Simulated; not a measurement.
# Os2Th, r2SCAN: a self-consistent calculation at fixed positions

Program: an electronic-structure code (development build), plane waves with its own PAW datasets. The cell is a known structure type with other elements put in, at an estimated volume. It was generated, and needn't be a real material.

## Input

Lengths are in Å, energies in eV and positions fractional. Keys for the starting density, mixing and convergence are left out.

```yaml
crystal:
  lattice:
    - [2.03719235, 3.52852014, 0.0]
    - [-2.03719235, 3.52852014, 0.0]
    - [0.0, 0.0, 3.95060519]
  atoms:
    - { symbol: Os, position: [0.3333, 0.3334, 0.5] }
    - { symbol: Os, position: [0.6666, 0.6667, 0.5] }
    - { symbol: Th, position: [0.0, 0.0, 0.0] }
kpoints:
  mp_grid: { grid: [5, 5, 5], shift: [0.0, 0.0, 0.0] }
magnetization:
  spin_polarized: false
scf:
  occupations: { method: fermi_dirac }
  lower_state_search: "off"
hamiltonian:
  pseudopotentials: { kind: paw }
  xc: r2scan
basis:
  ecutwfc: 500
```

## Result

- Free energy: -36039.1871 eV per cell, -12013.0624 eV per atom (its zero depends on the PAW datasets)
- Energy extrapolated to zero smearing: -36039.1483 eV per cell
- Valence electrons: 44
- k-points at the start of the run: 27
- Spin: not polarised

Electrons near each atom are the smooth valence density's integral over a sphere (radii in Å: Os 1.40, Th 1.40). The spheres may overlap, only waves up to 11 Å⁻¹ are summed, and the values aren't ionic charges.

| Atom | Electrons |
|---|---|
| Os 1 | 15.63 |
| Os 2 | 15.63 |
| Th 3 | 8.72 |

Long-wave Fourier components of the smooth valence density, as its integral over the cell times exp(-iG·r), in electrons:

| h k l | d, Å | Re | Im |
|---|---|---|---|
| 0 0 1 | 3.951 | -16.9 | 0.00 |
| 0 1 0 | 3.529 | -5.41 | 0.00 |
| 1 0 0 | 3.529 | -5.41 | 0.00 |
| 1 1 0 | 3.529 | -5.40 | 0.00 |
| 0 1 1 | 2.632 | 10.6 | 0.00 |
| 0 1 -1 | 2.632 | 10.6 | 0.00 |
| 1 0 1 | 2.632 | 10.6 | 0.00 |
| 1 0 -1 | 2.632 | 10.6 | 0.00 |
| 1 1 1 | 2.632 | 10.6 | 0.00 |
| 1 1 -1 | 2.632 | 10.6 | 0.00 |
| 1 -1 0 | 2.037 | 11.7 | 0.01 |
| 1 2 0 | 2.037 | 11.7 | 0.00 |
| 2 1 0 | 2.037 | 11.7 | 0.00 |
| 0 0 2 | 1.975 | 10.8 | 0.00 |

This state isn't known to be the ground state.
